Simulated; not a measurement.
# Na15F16, PBE: a self-consistent calculation at fixed positions

Program: an electronic-structure code (development build), plane waves with its own PAW datasets. The cell is a crystal's, with a point defect. It was generated, and needn't be a real material.

## Input

Lengths are in Å, energies in eV and positions fractional. Keys for the starting density, mixing and convergence are left out.

```yaml
crystal:
  lattice:
    - [-4.59144923, 4.59144923, 4.59144923]
    - [4.59144923, -4.59144923, 4.59144923]
    - [4.59144923, 4.59144923, -4.59144923]
  atoms:
    - { symbol: Na, position: [0.0, 0.25, 0.75] }
    - { symbol: Na, position: [0.0, 0.5, 0.5] }
    - { symbol: Na, position: [0.0, 0.75, 0.25] }
    - { symbol: Na, position: [0.25, 0.0, 0.75] }
    - { symbol: Na, position: [0.25, 0.25, 0.5] }
    - { symbol: Na, position: [0.25, 0.5, 0.25] }
    - { symbol: Na, position: [0.25, 0.75, 0.0] }
    - { symbol: Na, position: [0.5, 0.0, 0.5] }
    - { symbol: Na, position: [0.5, 0.25, 0.25] }
    - { symbol: Na, position: [0.5, 0.5, 0.0] }
    - { symbol: Na, position: [0.5, 0.75, 0.75] }
    - { symbol: Na, position: [0.75, 0.0, 0.25] }
    - { symbol: Na, position: [0.75, 0.25, 0.0] }
    - { symbol: Na, position: [0.75, 0.5, 0.75] }
    - { symbol: Na, position: [0.75, 0.75, 0.5] }
    - { symbol: F, position: [0.5, 0.5, 0.5] }
    - { symbol: F, position: [0.5, 0.75, 0.25] }
    - { symbol: F, position: [0.5, 0.0, 0.0] }
    - { symbol: F, position: [0.5, 0.25, 0.75] }
    - { symbol: F, position: [0.75, 0.5, 0.25] }
    - { symbol: F, position: [0.739212254, 0.739212254, 0.0], spin: 0.1667 }
    - { symbol: F, position: [0.739212254, 0.0, 0.739212254], spin: 0.1667 }
    - { symbol: F, position: [0.75, 0.25, 0.5] }
    - { symbol: F, position: [0.0, 0.5, 0.0] }
    - { symbol: F, position: [0.0, 0.739212254, 0.739212254], spin: 0.1667 }
    - { symbol: F, position: [0.0, 0.0, 0.5] }
    - { symbol: F, position: [0.0, 0.260787746, 0.260787746], spin: 0.1667 }
    - { symbol: F, position: [0.25, 0.5, 0.75] }
    - { symbol: F, position: [0.25, 0.75, 0.5] }
    - { symbol: F, position: [0.260787746, 0.0, 0.260787746], spin: 0.1667 }
    - { symbol: F, position: [0.260787746, 0.260787746, 0.0], spin: 0.1667 }
kpoints:
  mp_grid: { grid: [3, 3, 3], shift: [0.0, 0.0, 0.0] }
magnetization:
  spin_polarized: true
scf:
  occupations: { method: fermi_dirac }
hamiltonian:
  pseudopotentials: { kind: paw }
  xc: pbe
basis:
  ecutwfc: 420
```

## Result

- Free energy: -35266.2941 eV per cell, -1137.6224 eV per atom (its zero depends on the PAW datasets)
- Energy extrapolated to zero smearing: -35266.0876 eV per cell
- Valence electrons: 247
- k-points at the start of the run: 4
- Spin: collinear, with every site's spin moment under 0.01 μB

Electrons near each atom are the smooth valence density's integral over a sphere (radii in Å: Na 1.40, F 0.96). The spheres may overlap, only waves up to 11 Å⁻¹ are summed, and the values aren't ionic charges.

| Atom | Electrons |
|---|---|
| Na 1 | 8.48 |
| Na 2 | 8.56 |
| Na 3 | 8.48 |
| Na 4 | 8.48 |
| Na 5 | 8.48 |
| Na 6 | 8.48 |
| Na 7 | 8.48 |
| Na 8 | 8.56 |
| Na 9 | 8.48 |
| Na 10 | 8.56 |
| Na 11 | 8.48 |
| Na 12 | 8.48 |
| Na 13 | 8.48 |
| Na 14 | 8.48 |
| Na 15 | 8.48 |
| F 16 | 6.72 |
| F 17 | 6.72 |
| F 18 | 6.72 |
| F 19 | 6.72 |
| F 20 | 6.72 |
| F 21 | 6.68 |
| F 22 | 6.68 |
| F 23 | 6.72 |
| F 24 | 6.72 |
| F 25 | 6.68 |
| F 26 | 6.72 |
| F 27 | 6.68 |
| F 28 | 6.72 |
| F 29 | 6.72 |
| F 30 | 6.68 |
| F 31 | 6.68 |

Long-wave Fourier components of the smooth valence density, as its integral over the cell times exp(-iG·r), in electrons:

| h k l | d, Å | Re | Im |
|---|---|---|---|
| 0 0 1 | 6.493 | -9.97 | 0.00 |
| 0 1 0 | 6.493 | -9.97 | 0.00 |
| 0 1 -1 | 6.493 | -9.97 | 0.00 |
| 1 0 0 | 6.493 | -9.97 | 0.00 |
| 1 0 -1 | 6.493 | -9.97 | 0.00 |
| 1 -1 0 | 6.493 | -9.97 | 0.00 |
| 1 1 -1 | 4.591 | -7.46 | 0.00 |
| 1 -1 1 | 4.591 | -7.46 | 0.00 |
| 1 -1 -1 | 4.591 | -7.46 | 0.00 |
| 0 1 1 | 3.749 | -8.71 | 0.00 |
| 0 1 -2 | 3.749 | -8.71 | 0.00 |
| 0 2 -1 | 3.749 | -8.71 | 0.00 |
| 1 0 1 | 3.749 | -8.71 | 0.00 |
| 1 0 -2 | 3.749 | -8.71 | 0.00 |

This state isn't known to be the ground state.
